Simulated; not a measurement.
# Mg4In4, PBE: a self-consistent calculation at fixed positions

Program: an electronic-structure code (development build), plane waves with its own PAW datasets. The cell is strained, with displaced atoms. It was generated, and needn't be a real material.

## Input

Lengths are in Å, energies in eV and positions fractional. Keys for the starting density, mixing and convergence are left out.

```yaml
crystal:
  lattice:
    - [4.540879, -0.156088, -0.068428]
    - [-0.156088, 4.506143, 0.019853]
    - [-0.131239, 0.038077, 8.73341]
  atoms:
    - { symbol: Mg, position: [0.984659, 0.473234, 0.259997] }
    - { symbol: Mg, position: [0.000423, 0.524345, 0.741904] }
    - { symbol: Mg, position: [0.474692, 0.032336, 0.258077] }
    - { symbol: Mg, position: [0.50868, 0.017138, 0.744144] }
    - { symbol: In, position: [0.989138, 0.996573, 0.005127] }
    - { symbol: In, position: [0.97722, 0.006988, 0.481632] }
    - { symbol: In, position: [0.55277, 0.530569, 0.002648] }
    - { symbol: In, position: [0.509546, 0.493489, 0.483016] }
kpoints:
  mp_grid: { grid: [4, 4, 2], shift: [0.5, 0.0, 0.0] }
magnetization:
  spin_polarized: false
scf:
  occupations: { method: fermi_dirac }
  lower_state_search: "off"
hamiltonian:
  pseudopotentials: { kind: paw }
  xc: pbe
basis:
  ecutwfc: 420
```

## Result

- Free energy: -30086.7992 eV per cell, -3760.8499 eV per atom (its zero depends on the PAW datasets)
- Energy extrapolated to zero smearing: -30086.7551 eV per cell
- Valence electrons: 92
- k-points at the start of the run: 16
- Spin: not polarised

Electrons near each atom are the smooth valence density's integral over a sphere (radii in Å: Mg 1.40, In 1.40). The spheres may overlap, only waves up to 11 Å⁻¹ are summed, and the values aren't ionic charges.

| Atom | Electrons |
|---|---|
| Mg 1 | 8.97 |
| Mg 2 | 8.85 |
| Mg 3 | 8.95 |
| Mg 4 | 8.85 |
| In 5 | 11.50 |
| In 6 | 11.55 |
| In 7 | 11.51 |
| In 8 | 11.55 |

Long-wave Fourier components of the smooth valence density, as the integral over the cell of the density times exp(-iG·r), in electrons:

| h k l | d, Å | Re | Im |
|---|---|---|---|
| 0 0 1 | 8.730 | -1.76 | -3.26 |
| 1 0 0 | 4.531 | 0.51 | 5.84 |
| 0 1 0 | 4.498 | 0.17 | -1.43 |
| 0 0 2 | 4.365 | 6.11 | 3.80 |
| 1 0 -1 | 4.072 | 0.98 | 2.09 |
| 0 1 1 | 4.010 | -2.98 | 2.78 |
| 0 1 -1 | 3.987 | 3.73 | 3.03 |
| 1 0 1 | 3.974 | -0.26 | 1.50 |
| 1 -1 0 | 3.308 | 3.69 | -3.66 |
| 1 0 -2 | 3.191 | 0.46 | 4.92 |
| 0 1 2 | 3.144 | 0.64 | 3.28 |
| 1 -1 -1 | 3.121 | 2.09 | 1.26 |
| 0 1 -2 | 3.121 | -0.50 | 3.44 |
| 1 0 2 | 3.098 | 0.09 | 4.47 |

This state isn't known to be the ground state.
